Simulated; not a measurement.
# CoO, PBE: a self-consistent calculation at fixed positions

Program: an electronic-structure code (development build), plane waves with its own PAW datasets. The cell is a known structure type with other elements put in, then strained and with its atoms displaced. It was generated, and needn't be a real material.

## Input

Lengths are in Å, energies in eV and positions fractional. Keys for the starting density, mixing and convergence are left out.

```yaml
crystal:
  lattice:
    - [0.00516, 2.143889, 2.131621]
    - [2.095479, 0.051331, 2.08545]
    - [2.10756, 2.109799, 0.03925]
  atoms:
    - { symbol: Co, position: [0.031691, 0.986282, 0.967681] }
    - { symbol: O, position: [0.533147, 0.494123, 0.474154] }
kpoints:
  mp_grid: { grid: [7, 7, 7], shift: [0.5, 0.5, 0.5] }
magnetization:
  spin_polarized: false
scf:
  occupations: { method: fermi_dirac }
  lower_state_search: "off"
hamiltonian:
  pseudopotentials: { kind: paw }
  xc: pbe
basis:
  ecutwfc: 420
```

## Result

- Free energy: -5691.7509 eV per cell, -2845.8755 eV per atom (its zero depends on the PAW datasets)
- Energy extrapolated to zero smearing: -5691.6943 eV per cell
- Valence electrons: 23
- k-points at the start of the run: 172
- Spin: not polarised

Electrons near each atom are the smooth valence density's integral over a sphere (radii in Å: Co 1.39, O 0.95). The spheres may overlap, only waves up to 11 Å⁻¹ are summed, and the values aren't ionic charges.

| Atom | Electrons |
|---|---|
| Co 1 | 16.73 |
| O 2 | 5.63 |

Long-wave Fourier components of the smooth valence density, as its integral over the cell times exp(-iG·r), in electrons:

| h k l | d, Å | Re | Im |
|---|---|---|---|
| 1 1 1 | 2.457 | 7.41 | 1.05 |
| 1 0 0 | 2.449 | 7.30 | -1.44 |
| 0 0 1 | 2.397 | 7.18 | 1.63 |
| 0 1 0 | 2.378 | 7.29 | 0.81 |
| 1 0 1 | 2.100 | 13.2 | -0.10 |
| 0 1 1 | 2.099 | 12.7 | 3.48 |
| 1 1 0 | 2.088 | 13.0 | -1.66 |
| 2 1 1 | 1.512 | 8.96 | -1.18 |
| 1 1 2 | 1.491 | 8.53 | 2.32 |
| 1 0 -1 | 1.483 | 8.11 | -3.39 |
| 1 -1 0 | 1.478 | 8.41 | -2.39 |
| 1 2 1 | 1.478 | 8.63 | 1.28 |
| 0 1 -1 | 1.451 | 8.44 | -1.00 |
| 2 1 2 | 1.282 | 4.48 | 0.60 |

This state isn't known to be the ground state.
